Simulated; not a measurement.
# Yb2N4H8, r2SCAN: a self-consistent calculation at fixed positions

Program: an electronic-structure code (development build), plane waves with its own PAW datasets. The cell is strained, with displaced atoms. It was generated, and needn't be a real material.

## Input

Lengths are in Å, energies in eV and positions fractional. Keys for the starting density, mixing and convergence are left out.

```yaml
crystal:
  lattice:
    - [0.008605, 5.100177, 0.03439]
    - [5.26018, 0.008605, -0.002798]
    - [2.637196, 2.519932, -5.201024]
  atoms:
    - { symbol: Yb, position: [0.991438, 0.998997, 0.004659] }
    - { symbol: Yb, position: [0.732271, 0.231007, 0.488562] }
    - { symbol: "N", position: [0.241676, 0.241857, 0.515313] }
    - { symbol: "N", position: [0.994393, 0.490952, 0.991919] }
    - { symbol: "N", position: [0.49994, 0.988598, 0.992859] }
    - { symbol: "N", position: [0.754812, 0.749126, 0.479621] }
    - { symbol: H, position: [0.313313, 0.485078, 0.372595] }
    - { symbol: H, position: [0.208272, 0.561903, 0.894668] }
    - { symbol: H, position: [0.304078, 0.181843, 0.386892] }
    - { symbol: H, position: [0.900237, 0.550355, 0.869843] }
    - { symbol: H, position: [0.433504, 0.12266, 0.114754] }
    - { symbol: H, position: [0.522685, 0.68423, 0.62612] }
    - { symbol: H, position: [0.397695, 0.760426, 0.146975] }
    - { symbol: H, position: [0.847565, 0.705726, 0.603963] }
kpoints:
  mp_grid: { grid: [4, 4, 4], shift: [0.0, 0.5, 0.0] }
magnetization:
  spin_polarized: false
scf:
  occupations: { method: fermi_dirac }
  lower_state_search: standard
hamiltonian:
  pseudopotentials: { kind: paw }
  xc: r2scan
basis:
  ecutwfc: 500
```

## Result

- Free energy: -29285.8234 eV per cell, -2091.8445 eV per atom (its zero depends on the PAW datasets)
- Energy extrapolated to zero smearing: -29285.7441 eV per cell
- Valence electrons: 76
- k-points at the start of the run: 32
- Spin: not polarised

Electrons near each atom are the smooth valence density's integral over a sphere (radii in Å: Yb 1.40, N 1.02, H 0.66). The spheres may overlap, only waves up to 11 Å⁻¹ are summed, and the values aren't ionic charges.

| Atom | Electrons |
|---|---|
| Yb 1 | 22.04 |
| Yb 2 | 22.04 |
| N 3 | 5.23 |
| N 4 | 5.30 |
| N 5 | 4.97 |
| N 6 | 5.17 |
| H 7 | 0.76 |
| H 8 | 1.01 |
| H 9 | 1.15 |
| H 10 | 0.99 |
| H 11 | 0.71 |
| H 12 | 0.81 |
| H 13 | 0.80 |
| H 14 | 0.97 |

Long-wave Fourier components of the smooth valence density, as its integral over the cell times exp(-iG·r), in electrons:

| h k l | d, Å | Re | Im |
|---|---|---|---|
| 0 0 1 | 5.216 | -0.02 | -1.95 |
| 0 1 1 | 4.699 | 15.6 | 18.0 |
| 0 1 0 | 4.695 | 20.9 | -18.3 |
| 1 0 0 | 4.606 | 16.8 | 19.4 |
| 1 0 1 | 4.558 | 22.6 | -17.6 |
| 1 1 1 | 3.668 | 1.15 | -5.66 |
| 1 -1 0 | 3.655 | 0.09 | 1.32 |
| 1 1 0 | 3.013 | 17.0 | 4.15 |
| 1 -1 -1 | 3.008 | 17.0 | 0.75 |
| 1 1 2 | 2.988 | 16.1 | 4.39 |
| 1 -1 1 | 2.979 | 17.1 | 1.17 |
| 0 1 2 | 2.902 | 20.3 | -18.1 |
| 0 1 -1 | 2.900 | 15.6 | 17.8 |
| 1 0 -1 | 2.891 | 17.3 | -16.1 |

This state isn't known to be the ground state.
